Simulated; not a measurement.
# S4Co2Ag2, a composed functional: a self-consistent calculation at fixed positions

Program: an electronic-structure code (development build), plane waves with its own PAW datasets. The cell is a known structure type with other elements put in, then strained and with its atoms displaced. It was generated, and needn't be a real material.

## Input

Lengths are in Å, energies in eV and positions fractional. Keys for the starting density, mixing and convergence are left out.

```yaml
crystal:
  lattice:
    - [3.855062, 3.866764, 0.023755]
    - [3.849571, -3.861261, 0.018211]
    - [3.683289, -0.000723, -4.668356]
  atoms:
    - { symbol: S, position: [0.985562, 0.671654, 0.770536] }
    - { symbol: S, position: [0.686199, 0.005845, 0.268908] }
    - { symbol: Co, position: [0.621914, 0.37341, 0.988605] }
    - { symbol: Co, position: [0.376003, 0.617438, 0.483453] }
    - { symbol: S, position: [0.513233, 0.26987, 0.705301] }
    - { symbol: S, position: [0.294854, 0.519086, 0.216733] }
    - { symbol: Ag, position: [0.092606, 0.908512, 0.001969] }
    - { symbol: Ag, position: [0.893126, 0.094262, 0.510176] }
kpoints:
  mp_grid: { grid: [2, 2, 2], shift: [0, 0, 0] }
magnetization:
  spin_polarized: false
scf:
  occupations: { method: fermi_dirac }
hamiltonian:
  pseudopotentials: { kind: paw }
  xc:
    exchange: pbe
    correlation: pbe
    exx: { coeff: 0.196, omega: 0.212 }
basis:
  ecutwfc: 420
```

## Result

The hybrid ran on the mesh above. Its free energy and density were then corrected to a 4×4×4 mesh, by adding the change that a PBE run showed between the two meshes.

- Free energy: -29044.1248 eV per cell, -3630.5156 eV per atom (its zero depends on the PAW datasets)
- Valence electrons: 96
- k-points at the start of the run: 8
- Spin: not polarised

Electrons near each atom are the smooth valence density's integral over a sphere (radii in Å: S 1.32, Co 1.39, Ag 1.40). The spheres may overlap, only waves up to 11 Å⁻¹ are summed, and the values aren't ionic charges.

| Atom | Electrons |
|---|---|
| S 1 | 5.66 |
| S 2 | 5.65 |
| Co 3 | 17.32 |
| Co 4 | 17.25 |
| S 5 | 5.56 |
| S 6 | 5.58 |
| Ag 7 | 18.27 |
| Ag 8 | 18.33 |

Long-wave Fourier components of the smooth valence density, as its integral over the cell times exp(-iG·r), in electrons:

| h k l | d, Å | Re | Im |
|---|---|---|---|
| 1 0 0 | 4.780 | 1.57 | 1.61 |
| 0 1 0 | 4.771 | 2.59 | -0.98 |
| 0 0 1 | 4.688 | -0.17 | 0.26 |
| 1 0 1 | 4.656 | -0.98 | 4.60 |
| 0 1 1 | 4.655 | 2.41 | -2.75 |
| 1 -1 0 | 3.864 | 8.99 | 0.41 |
| 1 1 1 | 3.849 | 0.27 | -2.86 |
| 1 1 0 | 3.037 | 49.8 | 11.5 |
| 1 -1 -1 | 2.984 | -10.1 | -47.7 |
| 1 -1 1 | 2.980 | 11.6 | -47.8 |
| 1 1 2 | 2.916 | 50.9 | -5.37 |
| 1 0 -1 | 2.748 | 3.79 | -0.14 |
| 0 1 -1 | 2.745 | -2.46 | -2.11 |
| 2 0 1 | 2.729 | 2.55 | -37.9 |

This state isn't known to be the ground state.
